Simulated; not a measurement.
# Mg2Se2, a composed functional: a self-consistent calculation at fixed positions

Program: an electronic-structure code (development build), plane waves with its own PAW datasets. The cell is strained, with displaced atoms. It was generated, and needn't be a real material.

## Input

Lengths are in Å, energies in eV and positions fractional. Keys for the starting density, mixing and convergence are left out.

```yaml
crystal:
  lattice:
    - [-2.682695, 0.010793, 2.64332]
    - [2.706881, -0.032446, 2.667506]
    - [-0.043239, 5.374329, -0.021653]
  atoms:
    - { symbol: Mg, position: [0.969945, 0.949376, 0.022576] }
    - { symbol: Mg, position: [0.485637, 0.575039, 0.46825] }
    - { symbol: Se, position: [0.011524, 0.044539, 0.563515] }
    - { symbol: Se, position: [0.550312, 0.572962, 0.975596] }
kpoints:
  mp_grid: { grid: [5, 5, 4], shift: [0.5, 0.5, 0.0] }
magnetization:
  spin_polarized: false
scf:
  occupations: { method: fermi_dirac }
  lower_state_search: "off"
hamiltonian:
  pseudopotentials: { kind: paw }
  xc: { exchange: r2scan, correlation: pbe }
basis:
  ecutwfc: 500
```

## Result

- Free energy: -14812.8567 eV per cell, -3703.2142 eV per atom (its zero depends on the PAW datasets)
- Energy extrapolated to zero smearing: -14812.8567 eV per cell
- Valence electrons: 52
- k-points at the start of the run: 51
- Spin: not polarised

Electrons near each atom are the smooth valence density's integral over a sphere (radii in Å: Mg 1.40, Se 1.40). The spheres may overlap, only waves up to 11 Å⁻¹ are summed, and the values aren't ionic charges.

| Atom | Electrons |
|---|---|
| Mg 1 | 9.32 |
| Mg 2 | 8.94 |
| Se 3 | 15.30 |
| Se 4 | 15.42 |

Long-wave Fourier components of the smooth valence density, as its integral over the cell times exp(-iG·r), in electrons:

| h k l | d, Å | Re | Im |
|---|---|---|---|
| 0 0 1 | 5.374 | 1.03 | 4.73 |
| 0 1 0 | 3.800 | 1.28 | 8.12 |
| 1 0 0 | 3.766 | 0.46 | 3.76 |
| 0 1 -1 | 3.128 | -8.44 | 3.90 |
| 1 0 1 | 3.092 | -7.08 | 9.40 |
| 0 1 1 | 3.078 | -5.48 | 9.82 |
| 1 0 -1 | 3.076 | -6.76 | 3.05 |
| 1 -1 0 | 2.694 | 32.3 | 6.24 |
| 0 0 2 | 2.687 | 29.4 | -3.45 |
| 1 1 0 | 2.655 | 28.6 | -9.69 |
| 1 -1 1 | 2.424 | 1.35 | -1.63 |
| 1 -1 -1 | 2.393 | 2.11 | -7.55 |
| 1 1 -1 | 2.388 | -3.94 | -0.47 |
| 1 1 1 | 2.373 | 0.40 | 4.35 |

This state isn't known to be the ground state.
